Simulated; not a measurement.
# CsCd4Se3, r2SCAN: a self-consistent calculation at fixed positions

Program: an electronic-structure code (development build), plane waves with its own PAW datasets. The cell is a known structure type with other elements put in, then strained and with its atoms displaced. It was generated, and needn't be a real material.

## Input

Lengths are in Å, energies in eV and positions fractional. Keys for the starting density, mixing and convergence are left out.

```yaml
crystal:
  lattice:
    - [4.492127, -0.065913, 0.019466]
    - [-0.065913, 4.558323, 0.046919]
    - [0.046673, 0.112495, 10.663153]
  atoms:
    - { symbol: Cs, position: [0.952982, 0.007492, 0.506852] }
    - { symbol: Cd, position: [0.975527, 0.465972, 0.152292] }
    - { symbol: Cd, position: [0.443757, 0.011906, 0.165366] }
    - { symbol: Cd, position: [0.006711, 0.414532, 0.857802] }
    - { symbol: Cd, position: [0.441358, 0.043996, 0.852373] }
    - { symbol: Se, position: [0.421866, 0.492313, 0.308193] }
    - { symbol: Se, position: [0.480745, 0.538832, 0.696816] }
    - { symbol: Se, position: [0.979404, 0.960362, 0.996998] }
kpoints:
  mp_grid: { grid: [4, 4, 2], shift: [0.0, 0.0, 0.5] }
magnetization:
  spin_polarized: false
scf:
  occupations: { method: fermi_dirac, width: 0.1429 }
  lower_state_search: "off"
hamiltonian:
  pseudopotentials: { kind: paw }
  xc: r2scan
basis:
  ecutwfc: 500
```

## Result

- Free energy: -55195.4011 eV per cell, -6899.4251 eV per atom (its zero depends on the PAW datasets)
- Energy extrapolated to zero smearing: -55195.2722 eV per cell
- Valence electrons: 137
- k-points at the start of the run: 16
- Spin: not polarised

Electrons near each atom are the smooth valence density's integral over a sphere (radii in Å: Cs 1.40, Cd 1.40, Se 1.40). The spheres may overlap, only waves up to 11 Å⁻¹ are summed, and the values aren't ionic charges.

| Atom | Electrons |
|---|---|
| Cs 1 | 6.68 |
| Cd 2 | 18.75 |
| Cd 3 | 18.74 |
| Cd 4 | 18.82 |
| Cd 5 | 18.81 |
| Se 6 | 15.05 |
| Se 7 | 15.00 |
| Se 8 | 15.18 |

Long-wave Fourier components of the smooth valence density, as its integral over the cell times exp(-iG·r), in electrons:

| h k l | d, Å | Re | Im |
|---|---|---|---|
| 0 0 1 | 10.661 | 41.2 | -1.12 |
| 0 0 2 | 5.330 | -24.3 | 2.74 |
| 0 1 0 | 4.556 | -6.19 | -12.1 |
| 1 0 0 | 4.491 | -4.97 | -14.4 |
| 0 1 1 | 4.222 | 18.6 | -6.45 |
| 0 1 -1 | 4.158 | 13.7 | -8.99 |
| 1 0 1 | 4.152 | 17.1 | -2.78 |
| 1 0 -1 | 4.125 | 20.9 | -1.74 |
| 0 0 3 | 3.554 | -27.4 | 7.67 |
| 0 1 2 | 3.500 | 39.2 | 6.52 |
| 1 0 2 | 3.450 | 41.2 | 11.2 |
| 0 1 -2 | 3.428 | 20.2 | 3.90 |
| 1 0 -2 | 3.419 | 28.5 | 11.1 |
| 1 -1 0 | 3.246 | -14.4 | 3.05 |

This state isn't known to be the ground state.
